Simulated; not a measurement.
# Se8Y6, a composed functional: a self-consistent calculation at fixed positions

Program: an electronic-structure code (development build), plane waves with its own PAW datasets. The cell is a slab in vacuum. It was generated, and needn't be a real material.

## Input

Lengths are in Å, energies in eV and positions fractional. Keys for the starting density, mixing and convergence are left out.

```yaml
crystal:
  lattice:
    - [7.99448, 0.0, 0.0]
    - [-2.780319, 7.66913, 0.0]
    - [0.0, 0.0, 17.388537]
  atoms:
    - { symbol: Se, position: [0.083833, 0.131595, 0.060085] }
    - { symbol: Se, position: [0.094301, 0.602614, 0.264759] }
    - { symbol: Se, position: [0.775801, 0.155029, 0.164267] }
    - { symbol: Se, position: [0.346667, 0.035537, 0.332064] }
    - { symbol: Se, position: [0.355828, 0.799972, 0.094251] }
    - { symbol: Se, position: [0.408121, 0.362911, 0.208019] }
    - { symbol: Se, position: [0.802779, 0.007265, 0.34889] }
    - { symbol: Se, position: [0.787797, 0.605324, 0.167145] }
    - { symbol: "Y", position: [0.488007, 0.268872, 0.065168] }
    - { symbol: "Y", position: [0.054436, 0.429119, 0.111546] }
    - { symbol: "Y", position: [0.50086, 0.760001, 0.239607] }
    - { symbol: "Y", position: [0.720911, 0.838011, 0.011691] }
    - { symbol: "Y", position: [0.129555, 0.99249, 0.201257] }
    - { symbol: "Y", position: [0.700751, 0.346068, 0.293816] }
kpoints:
  mp_grid: { grid: [3, 3, 1], shift: [0.5, 0.5, 0.0] }
magnetization:
  spin_polarized: false
scf:
  occupations: { method: fermi_dirac }
  lower_state_search: "off"
hamiltonian:
  pseudopotentials: { kind: paw }
  xc: { exchange: r2scan, correlation: pbe }
basis:
  ecutwfc: 500
```

## Result

- Free energy: -66992.6266 eV per cell, -4785.1876 eV per atom (its zero depends on the PAW datasets)
- Energy extrapolated to zero smearing: -66992.5537 eV per cell
- Valence electrons: 194
- k-points at the start of the run: 5
- Spin: not polarised

Electrons near each atom are the smooth valence density's integral over a sphere (radii in Å: Se 1.40, Y 1.40). The spheres may overlap, only waves up to 11 Å⁻¹ are summed, and the values aren't ionic charges.

| Atom | Electrons |
|---|---|
| Se 1 | 15.21 |
| Se 2 | 15.02 |
| Se 3 | 15.10 |
| Se 4 | 14.96 |
| Se 5 | 15.03 |
| Se 6 | 15.16 |
| Se 7 | 14.84 |
| Se 8 | 15.03 |
| Y 9 | 8.63 |
| Y 10 | 8.75 |
| Y 11 | 8.58 |
| Y 12 | 8.53 |
| Y 13 | 8.64 |
| Y 14 | 8.62 |

Long-wave Fourier components of the smooth valence density, as its integral over the cell times exp(-iG·r), in electrons:

| h k l | d, Å | Re | Im |
|---|---|---|---|
| 0 0 1 | 17.389 | 58.7 | -143 |
| 0 0 2 | 8.694 | -47.1 | -48.3 |
| 0 1 0 | 7.669 | 19.5 | -9.71 |
| 1 0 0 | 7.516 | -1.98 | 2.54 |
| 0 1 1 | 7.017 | -11.9 | -8.98 |
| 0 1 -1 | 7.017 | 2.93 | 3.21 |
| 1 0 1 | 6.899 | 3.63 | -1.39 |
| 1 0 -1 | 6.899 | 1.79 | -6.01 |
| 1 -1 0 | 6.611 | -4.61 | 0.38 |
| 1 -1 1 | 6.180 | 4.12 | 18.9 |
| 1 -1 -1 | 6.180 | 17.4 | -4.85 |
| 0 0 3 | 5.796 | 0.78 | -5.54 |
| 0 1 2 | 5.751 | 12.4 | 20.0 |
| 0 1 -2 | 5.751 | 21.9 | -21.0 |

This state isn't known to be the ground state.
